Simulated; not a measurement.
# SeCa, PBEsol: a self-consistent calculation at fixed positions

Program: an electronic-structure code (development build), plane waves with its own PAW datasets. The cell is a known structure type with other elements put in, then strained and with its atoms displaced. It was generated, and needn't be a real material.

## Input

Lengths are in Å, energies in eV and positions fractional. Keys for the starting density, mixing and convergence are left out.

```yaml
crystal:
  lattice:
    - [-0.049001, 2.851004, 2.973136]
    - [2.734374, 0.000775, 2.92336]
    - [2.837924, 2.904779, -0.102775]
  atoms:
    - { symbol: Se, position: [0.019431, 0.950172, 0.006039] }
    - { symbol: Ca, position: [0.504733, 0.459521, 0.532873] }
kpoints:
  mp_grid: { grid: [5, 6, 5], shift: [0.5, 0.5, 0.0] }
magnetization:
  spin_polarized: false
scf:
  occupations: { method: fermi_dirac }
  lower_state_search: "off"
hamiltonian:
  pseudopotentials: { kind: paw }
  xc: pbesol
basis:
  ecutwfc: 420
```

## Result

- Free energy: -7221.9394 eV per cell, -3610.9697 eV per atom (its zero depends on the PAW datasets)
- Energy extrapolated to zero smearing: -7221.9394 eV per cell
- Valence electrons: 26
- k-points at the start of the run: 75
- Spin: not polarised

Electrons near each atom are the smooth valence density's integral over a sphere (radii in Å: Se 1.40, Ca 1.40). The spheres may overlap, only waves up to 11 Å⁻¹ are summed, and the values aren't ionic charges.

| Atom | Electrons |
|---|---|
| Se 1 | 15.16 |
| Ca 2 | 8.51 |

Long-wave Fourier components of the smooth valence density, as its integral over the cell times exp(-iG·r), in electrons:

| h k l | d, Å | Re | Im |
|---|---|---|---|
| 0 0 1 | 3.440 | 5.81 | 0.84 |
| 1 0 0 | 3.356 | 5.53 | -1.25 |
| 1 1 1 | 3.284 | 5.42 | 1.67 |
| 0 1 0 | 3.279 | 5.18 | 2.05 |
| 1 1 0 | 2.996 | 16.2 | 3.33 |
| 1 0 1 | 2.877 | 15.8 | -2.96 |
| 0 1 1 | 2.807 | 15.3 | 3.10 |
| 1 0 -1 | 2.104 | 11.9 | -0.01 |
| 0 1 -1 | 2.093 | 11.0 | 4.49 |
| 2 1 1 | 2.057 | 11.7 | 0.20 |
| 1 1 2 | 2.028 | 11.4 | 0.22 |
| 1 2 1 | 1.997 | 10.3 | 4.44 |
| 1 -1 0 | 1.991 | 10.4 | -4.24 |
| 1 1 -1 | 1.829 | 4.02 | 0.29 |

This state isn't known to be the ground state.
